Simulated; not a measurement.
# Sn2Zr6, a composed functional: a self-consistent calculation at fixed positions

Program: an electronic-structure code (development build), plane waves with its own PAW datasets. The cell is strained, with displaced atoms. It was generated, and needn't be a real material.

## Input

Lengths are in Å, energies in eV and positions fractional. Keys for the starting density, mixing and convergence are left out.

```yaml
crystal:
  lattice:
    - [5.746717, -0.002125, 0.040408]
    - [-0.002125, 5.659556, 0.023992]
    - [0.040408, 0.023992, 5.540299]
  atoms:
    - { symbol: Sn, position: [0.0357, 0.002622, 0.97396] }
    - { symbol: Sn, position: [0.465118, 0.53606, 0.48847] }
    - { symbol: Zr, position: [0.260415, 0.941658, 0.490806] }
    - { symbol: Zr, position: [0.532695, 0.716044, 0.976948] }
    - { symbol: Zr, position: [0.784858, 0.002961, 0.512871] }
    - { symbol: Zr, position: [0.517549, 0.225711, 0.031694] }
    - { symbol: Zr, position: [0.004827, 0.523296, 0.736531] }
    - { symbol: Zr, position: [0.00266, 0.490398, 0.230712] }
kpoints:
  mp_grid: { grid: [2, 2, 2], shift: [0, 0, 0] }
magnetization:
  spin_polarized: false
scf:
  occupations: { method: fermi_dirac }
hamiltonian:
  pseudopotentials: { kind: paw }
  xc: { preset: r2scan0, exx: 0.132 }
basis:
  ecutwfc: 500
```

## Result

The hybrid ran on the mesh above. Its free energy and density were then corrected to a 3×3×3 mesh, by adding the change that an r2SCAN run showed between the two meshes.

- Free energy: -37246.5470 eV per cell, -4655.8184 eV per atom (its zero depends on the PAW datasets)
- Valence electrons: 100
- k-points at the start of the run: 8
- Spin: not polarised

Electrons near each atom are the smooth valence density's integral over a sphere (radii in Å: Sn 1.40, Zr 1.40). The spheres may overlap, only waves up to 11 Å⁻¹ are summed, and the values aren't ionic charges.

| Atom | Electrons |
|---|---|
| Sn 1 | 12.46 |
| Sn 2 | 12.55 |
| Zr 3 | 10.18 |
| Zr 4 | 10.09 |
| Zr 5 | 10.02 |
| Zr 6 | 10.00 |
| Zr 7 | 10.14 |
| Zr 8 | 10.08 |

Long-wave Fourier components of the smooth valence density, as its integral over the cell times exp(-iG·r), in electrons:

| h k l | d, Å | Re | Im |
|---|---|---|---|
| 1 0 0 | 5.746 | 1.71 | -2.85 |
| 0 1 0 | 5.659 | -0.82 | 6.52 |
| 0 0 1 | 5.540 | -0.04 | 0.83 |
| 1 -1 0 | 4.034 | 2.72 | 2.17 |
| 1 1 0 | 4.030 | 8.28 | -1.36 |
| 1 0 1 | 4.017 | 2.55 | 5.63 |
| 0 1 1 | 3.976 | -0.07 | -3.11 |
| 1 0 -1 | 3.960 | 4.20 | -0.32 |
| 0 1 -1 | 3.942 | 7.76 | -7.38 |
| 1 1 1 | 3.284 | -4.02 | -1.47 |
| 1 -1 1 | 3.267 | 1.63 | -4.34 |
| 1 -1 -1 | 3.255 | 3.86 | -7.97 |
| 1 1 -1 | 3.234 | -4.46 | -3.24 |
| 2 0 0 | 2.873 | 25.6 | -1.08 |

This state isn't known to be the ground state.
